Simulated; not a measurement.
# La2Se4V2O2, r2SCAN: a self-consistent calculation at fixed positions

Program: an electronic-structure code (development build), plane waves with its own PAW datasets. The cell is strained, with displaced atoms. It was generated, and needn't be a real material.

## Input

Lengths are in Å, energies in eV and positions fractional. Keys for the starting density, mixing and convergence are left out.

```yaml
crystal:
  lattice:
    - [-0.030782, 3.859663, 0.051136]
    - [5.775305, -1.976222, -0.044295]
    - [0.054745, -0.111246, -8.47906]
  atoms:
    - { symbol: La, position: [0.216978, 0.450871, 0.810088] }
    - { symbol: La, position: [0.801049, 0.546072, 0.197205] }
    - { symbol: Se, position: [0.986958, 0.960388, 0.792053] }
    - { symbol: Se, position: [0.074607, 0.105694, 0.195509] }
    - { symbol: Se, position: [0.603279, 0.284648, 0.522967] }
    - { symbol: Se, position: [0.386201, 0.705865, 0.456447] }
    - { symbol: V, position: [0.511407, 0.98896, 0.998215] }
    - { symbol: V, position: [0.029499, 0.028363, 0.486009] }
    - { symbol: O, position: [0.656531, 0.327027, 0.956088] }
    - { symbol: O, position: [0.407126, 0.653847, 0.069627] }
kpoints:
  mp_grid: { grid: [5, 3, 2], shift: [0.5, 0.5, 0.5] }
magnetization:
  spin_polarized: false
scf:
  occupations: { method: fermi_dirac }
  lower_state_search: "off"
hamiltonian:
  pseudopotentials: { kind: paw }
  xc: r2scan
basis:
  ecutwfc: 500
```

## Result

- Free energy: -41426.8320 eV per cell, -4142.6832 eV per atom (its zero depends on the PAW datasets)
- Energy extrapolated to zero smearing: -41426.6383 eV per cell
- Valence electrons: 124
- k-points at the start of the run: 15
- Spin: not polarised

Electrons near each atom are the smooth valence density's integral over a sphere (radii in Å: La 1.40, Se 1.40, V 1.40, O 0.95). The spheres may overlap, only waves up to 11 Å⁻¹ are summed, and the values aren't ionic charges.

| Atom | Electrons |
|---|---|
| La 1 | 8.21 |
| La 2 | 8.36 |
| Se 3 | 15.22 |
| Se 4 | 15.24 |
| Se 5 | 15.27 |
| Se 6 | 15.15 |
| V 7 | 12.28 |
| V 8 | 12.17 |
| O 9 | 5.76 |
| O 10 | 5.79 |

Long-wave Fourier components of the smooth valence density, as its integral over the cell times exp(-iG·r), in electrons:

| h k l | d, Å | Re | Im |
|---|---|---|---|
| 0 0 1 | 8.477 | -3.14 | -3.58 |
| 0 1 0 | 5.759 | 19.3 | -7.18 |
| 0 1 1 | 4.785 | 5.07 | 3.68 |
| 0 1 -1 | 4.743 | 2.58 | -2.83 |
| 0 0 2 | 4.238 | 20.6 | 2.54 |
| 1 -1 0 | 3.676 | 12.0 | 2.17 |
| 1 0 0 | 3.641 | -0.20 | -4.98 |
| 0 1 2 | 3.429 | -9.12 | 1.08 |
| 1 -1 -1 | 3.408 | -5.79 | 2.39 |
| 0 1 -2 | 3.398 | 6.51 | -1.68 |
| 1 0 -1 | 3.372 | 4.02 | 0.38 |
| 1 -1 1 | 3.339 | -0.48 | 2.35 |
| 1 0 1 | 3.319 | -1.50 | 4.45 |
| 0 2 0 | 2.880 | 10.9 | -8.47 |

This state isn't known to be the ground state.
